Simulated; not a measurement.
# TiSb2, PBE: a self-consistent calculation at fixed positions

Program: an electronic-structure code (development build), plane waves with its own PAW datasets. The cell is a crystal's, with a point defect. It was generated, and needn't be a real material.

## Input

Lengths are in Å, energies in eV and positions fractional. Keys for the starting density, mixing and convergence are left out.

```yaml
crystal:
  lattice:
    - [2.136406, 3.693712, -0.0038]
    - [-2.091672, 3.667884, -0.016615]
    - [0.019625, -0.01805, 6.495815]
  atoms:
    - { symbol: Ti, position: [0.983756, 0.00463, 0.999513] }
    - { symbol: Sb, position: [0.31557, 0.360302, 0.253466] }
    - { symbol: Sb, position: [0.708366, 0.61822, 0.746875] }
kpoints:
  mp_grid: { grid: [5, 5, 3], shift: [0.0, 0.5, 0.0] }
magnetization:
  spin_polarized: false
scf:
  occupations: { method: cold, width: 0.0951 }
  lower_state_search: "off"
hamiltonian:
  pseudopotentials: { kind: paw }
  xc: pbe
basis:
  ecutwfc: 420
```

## Result

- Free energy: -15467.9268 eV per cell, -5155.9756 eV per atom (its zero depends on the PAW datasets)
- Energy extrapolated to zero smearing: -15467.9276 eV per cell
- Valence electrons: 42
- k-points at the start of the run: 38
- Spin: not polarised

Electrons near each atom are the smooth valence density's integral over a sphere (radii in Å: Ti 1.40, Sb 1.40). The spheres may overlap, only waves up to 11 Å⁻¹ are summed, and the values aren't ionic charges.

| Atom | Electrons |
|---|---|
| Ti 1 | 10.58 |
| Sb 2 | 12.97 |
| Sb 3 | 12.98 |

Long-wave Fourier components of the smooth valence density, as its integral over the cell times exp(-iG·r), in electrons:

| h k l | d, Å | Re | Im |
|---|---|---|---|
| 0 0 1 | 6.496 | 9.96 | 0.03 |
| 1 0 0 | 3.686 | 1.52 | 1.38 |
| 1 1 0 | 3.680 | -1.07 | 0.68 |
| 0 1 0 | 3.647 | -5.77 | -1.20 |
| 0 0 2 | 3.248 | -11.2 | 0.09 |
| 1 1 -1 | 3.210 | -8.88 | 0.65 |
| 1 0 1 | 3.209 | -9.91 | 2.15 |
| 1 0 -1 | 3.202 | 25.1 | -0.54 |
| 1 1 1 | 3.195 | 24.2 | 0.43 |
| 0 1 -1 | 3.191 | 21.1 | 0.68 |
| 0 1 1 | 3.169 | -5.62 | -1.08 |
| 1 1 -2 | 2.442 | 13.2 | 0.37 |
| 1 0 2 | 2.440 | 11.3 | 0.26 |
| 0 1 -2 | 2.435 | 15.5 | 0.48 |

This state isn't known to be the ground state.
